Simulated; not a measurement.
# Au2Ag2Te8, a composed functional: a self-consistent calculation at fixed positions

Program: an electronic-structure code (development build), plane waves with its own PAW datasets. The cell is disordered. It was generated, and needn't be a real material.

## Input

Lengths are in Å, energies in eV and positions fractional. Keys for the starting density, mixing and convergence are left out.

```yaml
crystal:
  lattice:
    - [6.749666, -0.036303, -1.642511]
    - [0.123247, 6.647878, -0.607727]
    - [-0.095269, -0.258484, 8.131941]
  atoms:
    - { symbol: Au, position: [0.099424, 0.252395, 0.79669] }
    - { symbol: Au, position: [0.446638, 0.216509, 0.119759] }
    - { symbol: Ag, position: [0.469918, 0.980239, 0.440554] }
    - { symbol: Ag, position: [0.870127, 0.672708, 0.767131] }
    - { symbol: Te, position: [0.237806, 0.816229, 0.05615] }
    - { symbol: Te, position: [0.42119, 0.411249, 0.635929] }
    - { symbol: Te, position: [0.662757, 0.546434, 0.390494] }
    - { symbol: Te, position: [0.618071, 0.584471, 0.011446] }
    - { symbol: Te, position: [0.112906, 0.734779, 0.499112] }
    - { symbol: Te, position: [0.936188, 0.12784, 0.355779] }
    - { symbol: Te, position: [0.698555, 0.109798, 0.852823] }
    - { symbol: Te, position: [0.057859, 0.447429, 0.156107] }
kpoints:
  mp_grid: { grid: [3, 3, 3], shift: [0.5, 0.0, 0.5] }
magnetization:
  spin_polarized: false
scf:
  occupations: { method: fermi_dirac }
  lower_state_search: "off"
hamiltonian:
  pseudopotentials: { kind: paw }
  xc: { exchange: r2scan, correlation: pbe }
basis:
  ecutwfc: 500
```

## Result

- Free energy: -97480.9211 eV per cell, -8123.4101 eV per atom (its zero depends on the PAW datasets)
- Energy extrapolated to zero smearing: -97480.7962 eV per cell
- Valence electrons: 204
- k-points at the start of the run: 14
- Spin: not polarised

Electrons near each atom are the smooth valence density's integral over a sphere (radii in Å: Au 1.40, Ag 1.40, Te 1.40). The spheres may overlap, only waves up to 11 Å⁻¹ are summed, and the values aren't ionic charges.

| Atom | Electrons |
|---|---|
| Au 1 | 17.60 |
| Au 2 | 17.65 |
| Ag 3 | 17.80 |
| Ag 4 | 17.85 |
| Te 5 | 13.95 |
| Te 6 | 13.93 |
| Te 7 | 13.95 |
| Te 8 | 13.92 |
| Te 9 | 13.95 |
| Te 10 | 13.90 |
| Te 11 | 13.93 |
| Te 12 | 13.89 |

Long-wave Fourier components of the smooth valence density, as its integral over the cell times exp(-iG·r), in electrons:

| h k l | d, Å | Re | Im |
|---|---|---|---|
| 0 0 1 | 7.828 | 3.99 | -0.33 |
| 1 0 0 | 6.731 | -4.11 | -0.82 |
| 0 1 0 | 6.626 | -13.3 | -9.41 |
| 1 0 -1 | 5.864 | 9.61 | -13.3 |
| 0 1 -1 | 5.381 | -7.05 | -5.23 |
| 0 1 1 | 4.787 | -8.95 | -17.4 |
| 1 1 0 | 4.731 | -12.1 | 0.26 |
| 1 -1 0 | 4.712 | -1.71 | -18.6 |
| 1 1 -1 | 4.606 | 9.50 | 7.51 |
| 1 0 1 | 4.578 | -8.97 | 12.5 |
| 1 -1 -1 | 4.204 | 4.68 | -19.1 |
| 0 0 2 | 3.914 | 7.19 | 9.45 |
| 1 -1 1 | 3.889 | -3.35 | 19.1 |
| 1 0 -2 | 3.815 | 4.38 | -27.5 |

This state isn't known to be the ground state.
